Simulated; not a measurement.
# Ca2Zn4As4, PBE: a self-consistent calculation at fixed positions

Program: an electronic-structure code (development build), plane waves with its own PAW datasets. The cell is a slab in vacuum. It was generated, and needn't be a real material.

## Input

Lengths are in Å, energies in eV and positions fractional. Keys for the starting density, mixing and convergence are left out.

```yaml
crystal:
  lattice:
    - [7.688322, 0.0, 0.0]
    - [0.013315, 7.159475, 0.0]
    - [0.0, 0.0, 19.3516705]
  atoms:
    - { symbol: Ca, position: [0.281318, 0.005912, 0.44418033] }
    - { symbol: Ca, position: [0.753028, 0.991879, 0.55650758] }
    - { symbol: Zn, position: [0.577779, 0.632894, 0.45552478] }
    - { symbol: Zn, position: [0.086336, 0.623244, 0.5582483] }
    - { symbol: Zn, position: [0.93235, 0.380373, 0.44667405] }
    - { symbol: Zn, position: [0.430714, 0.352766, 0.55990077] }
    - { symbol: As, position: [0.604644, 0.239893, 0.44135924] }
    - { symbol: As, position: [0.085837, 0.261173, 0.56076143] }
    - { symbol: As, position: [0.951664, 0.74422, 0.43923857] }
    - { symbol: As, position: [0.434393, 0.74651, 0.5572105] }
kpoints:
  mp_grid: { grid: [3, 3, 1], shift: [0.5, 0.0, 0.0] }
magnetization:
  spin_polarized: false
scf:
  occupations: { method: fermi_dirac, width: 0.1095 }
  lower_state_search: "off"
hamiltonian:
  pseudopotentials: { kind: paw }
  xc: pbe
efield:
  axis: 3
  dipole_correction: true
basis:
  ecutwfc: 420
```

## Result

- Free energy: -36335.0010 eV per cell, -3633.5001 eV per atom (its zero depends on the PAW datasets)
- Energy extrapolated to zero smearing: -36334.9862 eV per cell
- Valence electrons: 128
- k-points at the start of the run: 5
- Spin: not polarised

Electrons near each atom are the smooth valence density's integral over a sphere (radii in Å: Ca 1.40, Zn 1.40, As 1.40). The spheres may overlap, only waves up to 11 Å⁻¹ are summed, and the values aren't ionic charges.

| Atom | Electrons |
|---|---|
| Ca 1 | 8.32 |
| Ca 2 | 8.32 |
| Zn 3 | 11.02 |
| Zn 4 | 10.99 |
| Zn 5 | 11.00 |
| Zn 6 | 10.91 |
| As 7 | 13.87 |
| As 8 | 13.91 |
| As 9 | 13.87 |
| As 10 | 13.96 |

Long-wave Fourier components of the smooth valence density, as its integral over the cell times exp(-iG·r), in electrons:

| h k l | d, Å | Re | Im |
|---|---|---|---|
| 0 0 1 | 19.352 | -118 | 1.34 |
| 0 0 2 | 9.676 | 92.0 | -2.17 |
| 1 0 0 | 7.688 | -0.31 | -0.50 |
| 0 1 0 | 7.160 | -14.0 | -0.27 |
| 1 0 1 | 7.145 | 10.9 | -1.05 |
| 1 0 -1 | 7.145 | -9.74 | 1.59 |
| 0 1 1 | 6.715 | 13.6 | -1.09 |
| 0 1 -1 | 6.715 | 12.6 | 1.15 |
| 0 0 3 | 6.451 | -55.2 | 2.15 |
| 1 0 2 | 6.019 | -20.0 | 2.66 |
| 1 0 -2 | 6.019 | 17.4 | -1.97 |
| 0 1 2 | 5.755 | -11.5 | 2.47 |
| 0 1 -2 | 5.755 | -9.99 | -1.23 |
| 1 1 0 | 5.244 | -2.99 | 1.35 |

This state isn't known to be the ground state.
